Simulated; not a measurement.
# Au3In3La3, r2SCAN: a self-consistent calculation at fixed positions

Program: an electronic-structure code (development build), plane waves with its own PAW datasets. The cell is a crystal's, with a point defect. It was generated, and needn't be a real material.

## Input

Lengths are in Å, energies in eV and positions fractional. Keys for the starting density, mixing and convergence are left out.

```yaml
crystal:
  lattice:
    - [7.531945, -0.020469, 0.002986]
    - [-3.783699, 6.8068, 0.044477]
    - [0.001668, 0.029642, 4.295464]
  atoms:
    - { symbol: Au, position: [0.996403, 0.995813, 0.49549] }
    - { symbol: In, position: [0.249834, 0.998102, 0.997592] }
    - { symbol: La, position: [0.753104, 0.751773, 0.997373] }
    - { symbol: In, position: [0.011253, 0.254526, 0.000827] }
    - { symbol: Au, position: [0.331653, 0.668664, 0.004536] }
    - { symbol: Au, position: [0.665973, 0.331609, 0.985155] }
    - { symbol: La, position: [0.584732, 0.999394, 0.502168] }
    - { symbol: La, position: [0.415832, 0.414636, 0.499857] }
    - { symbol: In, position: [0.000601, 0.590299, 0.499991] }
kpoints:
  mp_grid: { grid: [3, 3, 4], shift: [0.0, 0.0, 0.5] }
magnetization:
  spin_polarized: false
scf:
  occupations: { method: fermi_dirac }
  lower_state_search: "off"
hamiltonian:
  pseudopotentials: { kind: paw }
  xc: r2scan
basis:
  ecutwfc: 500
```

## Result

- Free energy: -75125.5633 eV per cell, -8347.2848 eV per atom (its zero depends on the PAW datasets)
- Energy extrapolated to zero smearing: -75125.4831 eV per cell
- Valence electrons: 129
- k-points at the start of the run: 18
- Spin: not polarised

Electrons near each atom are the smooth valence density's integral over a sphere (radii in Å: Au 1.40, In 1.40, La 1.40). The spheres may overlap, only waves up to 11 Å⁻¹ are summed, and the values aren't ionic charges.

| Atom | Electrons |
|---|---|
| Au 1 | 18.06 |
| In 2 | 11.54 |
| La 3 | 8.42 |
| In 4 | 11.51 |
| Au 5 | 17.97 |
| Au 6 | 17.96 |
| La 7 | 8.23 |
| La 8 | 8.24 |
| In 9 | 11.37 |

Long-wave Fourier components of the smooth valence density, as its integral over the cell times exp(-iG·r), in electrons:

| h k l | d, Å | Re | Im |
|---|---|---|---|
| 0 1 0 | 6.796 | 3.13 | -0.36 |
| 1 -1 0 | 6.603 | 0.17 | -2.00 |
| 1 0 0 | 6.573 | 8.16 | -3.30 |
| 0 0 1 | 4.295 | 18.3 | 0.83 |
| 1 -2 0 | 3.892 | 27.2 | -0.76 |
| 1 1 0 | 3.873 | 25.9 | -4.38 |
| 2 -1 0 | 3.766 | 24.1 | 2.95 |
| 0 1 1 | 3.653 | -10.3 | -6.39 |
| 1 -1 -1 | 3.610 | -16.7 | 2.81 |
| 0 1 -1 | 3.609 | -12.8 | -5.20 |
| 1 0 1 | 3.608 | -19.3 | -5.48 |
| 1 -1 1 | 3.591 | -13.6 | 1.21 |
| 1 0 -1 | 3.584 | -16.5 | -3.62 |
| 0 2 0 | 3.398 | 5.28 | -1.83 |

This state isn't known to be the ground state.
